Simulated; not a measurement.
# Ga2CdS4, a composed functional: a self-consistent calculation at fixed positions

Program: an electronic-structure code (development build), plane waves with its own PAW datasets. The cell is disordered. It was generated, and needn't be a real material.

## Input

Lengths are in Å, energies in eV and positions fractional. Keys for the starting density, mixing and convergence are left out.

```yaml
crystal:
  lattice:
    - [5.293131, -0.599434, 0.423171]
    - [-1.18041, 5.320717, 0.024564]
    - [0.466972, 0.307051, 5.766823]
  atoms:
    - { symbol: Ga, position: [0.91549, 0.659571, 0.522594] }
    - { symbol: Ga, position: [0.46902, 0.782829, 0.805358] }
    - { symbol: Cd, position: [0.077861, 0.284518, 0.030478] }
    - { symbol: S, position: [0.853593, 0.144185, 0.513061] }
    - { symbol: S, position: [0.905289, 0.735513, 0.998383] }
    - { symbol: S, position: [0.374428, 0.32229, 0.552032] }
    - { symbol: S, position: [0.383208, 0.98464, 0.231937] }
kpoints:
  mp_grid: { grid: [4, 4, 3], shift: [0.0, 0.5, 0.0] }
magnetization:
  spin_polarized: false
scf:
  occupations: { method: fermi_dirac, width: 0.0524 }
  lower_state_search: "off"
hamiltonian:
  pseudopotentials: { kind: paw }
  xc: { exchange: pbe, correlation: pbe }
basis:
  ecutwfc: 420
```

## Result

- Free energy: -19427.6207 eV per cell, -2775.3744 eV per atom (its zero depends on the PAW datasets)
- Energy extrapolated to zero smearing: -19427.6016 eV per cell
- Valence electrons: 70
- k-points at the start of the run: 24
- Spin: not polarised

Electrons near each atom are the smooth valence density's integral over a sphere (radii in Å: Ga 1.40, Cd 1.40, S 1.32). The spheres may overlap, only waves up to 11 Å⁻¹ are summed, and the values aren't ionic charges.

| Atom | Electrons |
|---|---|
| Ga 1 | 11.60 |
| Ga 2 | 11.63 |
| Cd 3 | 18.47 |
| S 4 | 5.08 |
| S 5 | 5.10 |
| S 6 | 5.00 |
| S 7 | 5.02 |

Long-wave Fourier components of the smooth valence density, as the integral over the cell of the density times exp(-iG·r), in electrons:

| h k l | d, Å | Re | Im |
|---|---|---|---|
| 0 0 1 | 5.700 | 5.93 | 6.21 |
| 0 1 0 | 5.134 | -2.50 | 0.99 |
| 1 0 0 | 4.978 | 13.5 | -4.58 |
| 1 -1 0 | 4.378 | 1.42 | 11.4 |
| 1 0 1 | 4.124 | 2.32 | -20.5 |
| 0 1 1 | 4.007 | -9.66 | -12.5 |
| 0 1 -1 | 3.647 | 13.7 | -8.41 |
| 1 -1 1 | 3.602 | -4.06 | 20.6 |
| 1 0 -1 | 3.462 | 5.60 | -2.75 |
| 1 -1 -1 | 3.355 | 8.03 | 21.9 |
| 1 1 0 | 3.095 | -18.8 | -12.7 |
| 1 1 1 | 2.931 | -0.93 | -15.5 |
| 0 0 2 | 2.850 | 17.8 | -3.89 |
| 1 0 2 | 2.684 | 26.1 | -7.41 |

This state isn't known to be the ground state.
